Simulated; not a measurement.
# ScNi2B2, HSE06: a self-consistent calculation at fixed positions

Program: an electronic-structure code (development build), plane waves with its own PAW datasets. The cell is a known structure type with other elements put in, then strained and with its atoms displaced. It was generated, and needn't be a real material.

## Input

Lengths are in Å, energies in eV and positions fractional. Keys for the starting density, mixing and convergence are left out.

```yaml
crystal:
  lattice:
    - [0.008622, 3.440072, 0.010602]
    - [3.407914, 0.008622, -0.01452]
    - [1.726808, 1.710809, -4.459555]
  atoms:
    - { symbol: Sc, position: [0.981875, 0.995264, 0.986502] }
    - { symbol: Ni, position: [0.758298, 0.238667, 0.482201] }
    - { symbol: Ni, position: [0.244516, 0.767522, 0.481937] }
    - { symbol: B, position: [0.372224, 0.380379, 0.252958] }
    - { symbol: B, position: [0.599193, 0.591737, 0.761285] }
kpoints:
  mp_grid: { grid: [3, 3, 2], shift: [0, 0, 0] }
magnetization:
  spin_polarized: false
scf:
  occupations: { method: fermi_dirac, width: 0.0112 }
hamiltonian:
  pseudopotentials: { kind: paw }
  xc: hse06
basis:
  ecutwfc: 420
```

## Result

The hybrid ran on the mesh above. Its free energy and density were then corrected to a 6×6×4 mesh, by adding the change that a PBE run showed between the two meshes.

- Free energy: -14125.7089 eV per cell, -2825.1418 eV per atom (its zero depends on the PAW datasets)
- Valence electrons: 53
- k-points at the start of the run: 10
- Spin: not polarised

Electrons near each atom are the smooth valence density's integral over a sphere (radii in Å: Sc 1.40, Ni 1.38, B 1.15). The spheres may overlap, only waves up to 11 Å⁻¹ are summed, and the values aren't ionic charges.

| Atom | Electrons |
|---|---|
| Sc 1 | 9.62 |
| Ni 2 | 18.54 |
| Ni 3 | 18.55 |
| B 4 | 3.06 |
| B 5 | 2.85 |

Long-wave Fourier components of the smooth valence density, as its integral over the cell times exp(-iG·r), in electrons:

| h k l | d, Å | Re | Im |
|---|---|---|---|
| 0 0 1 | 4.457 | -22.9 | -2.86 |
| 1 0 0 | 3.216 | 5.56 | 0.55 |
| 1 0 1 | 3.203 | 3.24 | 1.10 |
| 0 1 1 | 3.192 | 2.16 | 0.44 |
| 0 1 0 | 3.174 | 6.80 | -0.07 |
| 1 1 1 | 2.427 | -17.4 | -0.66 |
| 1 -1 0 | 2.415 | -17.1 | 0.17 |
| 1 0 -1 | 2.256 | 4.63 | 0.38 |
| 0 1 2 | 2.249 | 7.67 | 1.34 |
| 1 0 2 | 2.242 | 6.50 | 1.53 |
| 0 1 -1 | 2.230 | 3.37 | 0.13 |
| 0 0 2 | 2.229 | 25.2 | 6.03 |
| 1 1 2 | 2.133 | 25.6 | 5.63 |
| 1 -1 -1 | 2.132 | 26.1 | -2.22 |

This state isn't known to be the ground state.
